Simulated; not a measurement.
# NiMo2Si2, r2SCAN: a self-consistent calculation at fixed positions

Program: an electronic-structure code (development build), plane waves with its own PAW datasets. The cell is a known structure type with other elements put in, then strained and with its atoms displaced. It was generated, and needn't be a real material.

## Input

Lengths are in Å, energies in eV and positions fractional. Keys for the starting density, mixing and convergence are left out.

```yaml
crystal:
  lattice:
    - [-0.043673, -0.016753, 3.538751]
    - [3.763129, -2.518024, 1.732812]
    - [3.802639, 2.511555, -1.82991]
  atoms:
    - { symbol: Ni, position: [0.028449, 0.952345, 0.033611] }
    - { symbol: Mo, position: [0.499391, 0.659591, 0.711161] }
    - { symbol: Mo, position: [0.473266, 0.311319, 0.284585] }
    - { symbol: Si, position: [0.768122, 0.716476, 0.292665] }
    - { symbol: Si, position: [0.181432, 0.319692, 0.712307] }
kpoints:
  mp_grid: { grid: [6, 4, 4], shift: [0.0, 0.5, 0.5] }
magnetization:
  spin_polarized: false
scf:
  occupations: { method: fermi_dirac }
  lower_state_search: "off"
hamiltonian:
  pseudopotentials: { kind: paw }
  xc: r2scan
basis:
  ecutwfc: 500
```

## Result

- Free energy: -17059.0068 eV per cell, -3411.8014 eV per atom (its zero depends on the PAW datasets)
- Energy extrapolated to zero smearing: -17058.9469 eV per cell
- Valence electrons: 54
- k-points at the start of the run: 48
- Spin: not polarised

Electrons near each atom are the smooth valence density's integral over a sphere (radii in Å: Ni 1.38, Mo 1.40, Si 1.40). The spheres may overlap, only waves up to 11 Å⁻¹ are summed, and the values aren't ionic charges.

| Atom | Electrons |
|---|---|
| Ni 1 | 18.21 |
| Mo 2 | 12.87 |
| Mo 3 | 12.73 |
| Si 4 | 4.59 |
| Si 5 | 4.42 |

Long-wave Fourier components of the smooth valence density, as its integral over the cell times exp(-iG·r), in electrons:

| h k l | d, Å | Re | Im |
|---|---|---|---|
| 0 1 0 | 4.182 | 4.09 | 3.90 |
| 0 0 1 | 4.175 | 9.42 | -3.30 |
| 0 1 1 | 3.782 | 4.26 | -0.70 |
| 1 0 -1 | 3.236 | 16.6 | 0.35 |
| 1 1 0 | 3.174 | 17.6 | 2.69 |
| 1 1 -1 | 2.904 | -1.09 | 2.03 |
| 1 0 0 | 2.877 | -0.86 | -3.57 |
| 0 1 -1 | 2.506 | 21.9 | 7.15 |
| 1 0 -2 | 2.325 | 21.1 | 3.41 |
| 1 -1 -1 | 2.314 | 19.3 | -3.17 |
| 1 2 0 | 2.282 | 17.5 | 6.52 |
| 1 1 1 | 2.267 | 20.0 | 0.60 |
| 0 2 1 | 2.254 | 19.9 | 6.41 |
| 0 1 2 | 2.251 | 19.7 | -0.41 |

This state isn't known to be the ground state.
